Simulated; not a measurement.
# CsIPd3, r2SCAN with spin-orbit coupling: a self-consistent calculation at fixed positions

Program: an electronic-structure code (development build), plane waves with its own PAW datasets. The cell is a known structure type with other elements put in, then strained and with its atoms displaced. It was generated, and needn't be a real material.

## Input

Lengths are in Å, energies in eV and positions fractional. Keys for the starting density, mixing and convergence are left out.

```yaml
crystal:
  lattice:
    - [5.226682, -0.094501, -0.082535]
    - [-0.094501, 5.285849, 0.157892]
    - [-0.082535, 0.157892, 5.065087]
  atoms:
    - { symbol: Cs, position: [0.975122, 0.039935, 0.03276] }
    - { symbol: I, position: [0.484658, 0.52902, 0.505788] }
    - { symbol: Pd, position: [0.984965, 0.515048, 0.515408] }
    - { symbol: Pd, position: [0.538227, 0.939693, 0.507355] }
    - { symbol: Pd, position: [0.497698, 0.511914, 0.958931] }
kpoints:
  mp_grid: { grid: [4, 4, 4], shift: [0.0, 0.5, 0.5] }
magnetization:
  noncollinear: true
  spin_orbit: true
scf:
  occupations: { method: methfessel_paxton, width: 0.0164 }
hamiltonian:
  pseudopotentials: { kind: paw_fr }
  xc: r2scan
basis:
  ecutwfc: 500
```

## Result

- Free energy: -34122.6183 eV per cell, -6824.5237 eV per atom (its zero depends on the PAW datasets)
- Energy extrapolated to zero smearing: -34122.6183 eV per cell
- Valence electrons: 80
- k-points at the start of the run: 32
- Spin: spinor wavefunctions, with every site's spin moment under 0.01 μB

Electrons near each atom are the smooth valence density's integral over a sphere (radii in Å: Cs 1.40, I 1.40, Pd 1.40). The spheres may overlap, only waves up to 11 Å⁻¹ are summed, and the values aren't ionic charges.

| Atom | Electrons |
|---|---|
| Cs 1 | 6.69 |
| I 2 | 15.70 |
| Pd 3 | 17.26 |
| Pd 4 | 17.54 |
| Pd 5 | 17.45 |

Long-wave Fourier components of the smooth valence density, as its integral over the cell times exp(-iG·r), in electrons:

| h k l | d, Å | Re | Im |
|---|---|---|---|
| 0 1 0 | 5.276 | -24.4 | 9.49 |
| 1 0 0 | 5.222 | -23.0 | 4.51 |
| 0 0 1 | 5.056 | -23.7 | 5.46 |
| 1 -1 0 | 3.777 | 4.49 | 11.6 |
| 0 1 1 | 3.765 | 2.59 | -14.1 |
| 1 0 -1 | 3.689 | 2.41 | 1.18 |
| 1 1 0 | 3.649 | 2.37 | -4.12 |
| 1 0 1 | 3.579 | 2.15 | -6.80 |
| 0 1 -1 | 3.546 | 3.99 | -2.96 |
| 1 -1 -1 | 3.125 | 26.4 | -6.64 |
| 1 1 1 | 2.988 | 27.6 | 2.71 |
| 1 -1 1 | 2.936 | 24.5 | -3.94 |
| 1 1 -1 | 2.931 | 26.7 | 0.46 |
| 0 2 0 | 2.638 | 38.4 | -0.30 |

This state isn't known to be the ground state.
